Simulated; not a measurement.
# Zn2Cl4, PBE: a self-consistent calculation at fixed positions

Program: an electronic-structure code (development build), plane waves with its own PAW datasets. The cell is strained, with displaced atoms. It was generated, and needn't be a real material.

## Input

Lengths are in Å, energies in eV and positions fractional. Keys for the starting density, mixing and convergence are left out.

```yaml
crystal:
  lattice:
    - [3.714474, 0.015897, -0.040408]
    - [0.015897, 3.690616, 0.028902]
    - [-0.116528, 0.083346, 10.656974]
  atoms:
    - { symbol: Zn, position: [0.021269, 0.882492, 0.987729] }
    - { symbol: Zn, position: [0.538055, 0.551813, 0.508183] }
    - { symbol: Cl, position: [0.968791, 0.552555, 0.127335] }
    - { symbol: Cl, position: [0.009246, 0.423044, 0.630563] }
    - { symbol: Cl, position: [0.477096, 0.960194, 0.377856] }
    - { symbol: Cl, position: [0.583976, 0.972176, 0.883332] }
kpoints:
  mp_grid: { grid: [5, 5, 2], shift: [0.0, 0.0, 0.0] }
magnetization:
  spin_polarized: false
scf:
  occupations: { method: fermi_dirac }
  lower_state_search: "off"
hamiltonian:
  pseudopotentials: { kind: paw }
  xc: pbe
basis:
  ecutwfc: 420
```

## Result

- Free energy: -10961.0755 eV per cell, -1826.8459 eV per atom (its zero depends on the PAW datasets)
- Energy extrapolated to zero smearing: -10961.0755 eV per cell
- Valence electrons: 52
- k-points at the start of the run: 26
- Spin: not polarised

Electrons near each atom are the smooth valence density's integral over a sphere (radii in Å: Zn 1.40, Cl 1.28). The spheres may overlap, only waves up to 11 Å⁻¹ are summed, and the values aren't ionic charges.

| Atom | Electrons |
|---|---|
| Zn 1 | 12.13 |
| Zn 2 | 11.55 |
| Cl 3 | 6.43 |
| Cl 4 | 6.26 |
| Cl 5 | 6.32 |
| Cl 6 | 6.43 |

Long-wave Fourier components of the smooth valence density, as its integral over the cell times exp(-iG·r), in electrons:

| h k l | d, Å | Re | Im |
|---|---|---|---|
| 0 0 1 | 10.654 | 0.23 | 1.35 |
| 0 0 2 | 5.327 | 20.8 | 0.44 |
| 1 0 0 | 3.714 | 0.78 | 3.27 |
| 0 1 0 | 3.690 | -1.38 | 10.5 |
| 0 0 3 | 3.551 | 0.35 | 3.44 |
| 1 0 -1 | 3.531 | 19.1 | -1.29 |
| 0 1 1 | 3.504 | 17.0 | 5.41 |
| 1 0 1 | 3.483 | 16.7 | 0.29 |
| 0 1 -1 | 3.470 | 12.8 | 5.10 |
| 1 0 -2 | 3.078 | -0.23 | 12.9 |
| 0 1 2 | 3.056 | -3.57 | 23.9 |
| 1 0 2 | 3.016 | -1.16 | -10.4 |
| 0 1 -2 | 3.011 | 1.56 | -6.72 |
| 0 0 4 | 2.663 | 3.69 | 2.16 |

This state isn't known to be the ground state.
